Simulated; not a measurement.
# Tl6Se4K2, r2SCAN: a self-consistent calculation at fixed positions

Program: an electronic-structure code (development build), plane waves with its own PAW datasets. The cell is a known structure type with other elements put in, then strained and with its atoms displaced. It was generated, and needn't be a real material.

## Input

Lengths are in Å, energies in eV and positions fractional. Keys for the starting density, mixing and convergence are left out.

```yaml
crystal:
  lattice:
    - [-0.055378, 4.659443, 0.049517]
    - [8.691569, -2.434358, 0.129676]
    - [3.585082, -0.136049, -8.430353]
  atoms:
    - { symbol: Tl, position: [0.061249, 0.111823, 0.601034] }
    - { symbol: Tl, position: [0.943822, 0.894408, 0.384643] }
    - { symbol: Se, position: [0.501185, 0.040045, 0.786116] }
    - { symbol: Se, position: [0.485072, 0.958756, 0.208397] }
    - { symbol: Tl, position: [0.589107, 0.176495, 0.352166] }
    - { symbol: Tl, position: [0.398309, 0.816144, 0.641228] }
    - { symbol: Tl, position: [0.711404, 0.381534, 0.554325] }
    - { symbol: Tl, position: [0.335144, 0.639228, 0.430206] }
    - { symbol: Se, position: [0.213335, 0.387798, 0.306716] }
    - { symbol: Se, position: [0.823428, 0.608729, 0.702047] }
    - { symbol: K, position: [0.16333, 0.292529, 0.94913] }
    - { symbol: K, position: [0.85048, 0.727346, 0.037272] }
kpoints:
  mp_grid: { grid: [4, 3, 2], shift: [0.5, 0.0, 0.5] }
magnetization:
  spin_polarized: false
scf:
  occupations: { method: fermi_dirac }
  lower_state_search: "off"
hamiltonian:
  pseudopotentials: { kind: paw }
  xc: r2scan
basis:
  ecutwfc: 500
```

## Result

- Free energy: -93751.1841 eV per cell, -7812.5987 eV per atom (its zero depends on the PAW datasets)
- Energy extrapolated to zero smearing: -93751.1322 eV per cell
- Valence electrons: 160
- k-points at the start of the run: 12
- Spin: not polarised

Electrons near each atom are the smooth valence density's integral over a sphere (radii in Å: Tl 1.40, Se 1.40, K 1.40). The spheres may overlap, only waves up to 11 Å⁻¹ are summed, and the values aren't ionic charges.

| Atom | Electrons |
|---|---|
| Tl 1 | 11.40 |
| Tl 2 | 11.41 |
| Se 3 | 15.09 |
| Se 4 | 15.16 |
| Tl 5 | 11.40 |
| Tl 6 | 11.41 |
| Tl 7 | 11.36 |
| Tl 8 | 11.40 |
| Se 9 | 15.06 |
| Se 10 | 15.07 |
| K 11 | 7.80 |
| K 12 | 7.80 |

Long-wave Fourier components of the smooth valence density, as its integral over the cell times exp(-iG·r), in electrons:

| h k l | d, Å | Re | Im |
|---|---|---|---|
| 0 0 1 | 8.491 | -41.7 | -1.11 |
| 0 1 0 | 8.033 | 14.8 | 1.00 |
| 0 1 1 | 7.375 | -1.40 | -1.02 |
| 0 1 -1 | 4.978 | 13.2 | 2.06 |
| 0 1 2 | 4.517 | -1.14 | -2.11 |
| 1 -1 0 | 4.490 | -14.0 | -1.60 |
| 1 0 0 | 4.457 | -15.5 | -2.29 |
| 0 2 1 | 4.308 | 26.7 | 1.68 |
| 0 0 2 | 4.246 | -20.3 | 2.75 |
| 1 -1 -1 | 4.193 | -18.6 | 2.29 |
| 1 0 1 | 4.088 | -15.4 | 3.96 |
| 0 2 0 | 4.016 | 7.36 | 1.13 |
| 1 0 -1 | 3.818 | 15.0 | -3.54 |
| 1 -1 1 | 3.778 | 22.7 | -3.83 |

This state isn't known to be the ground state.
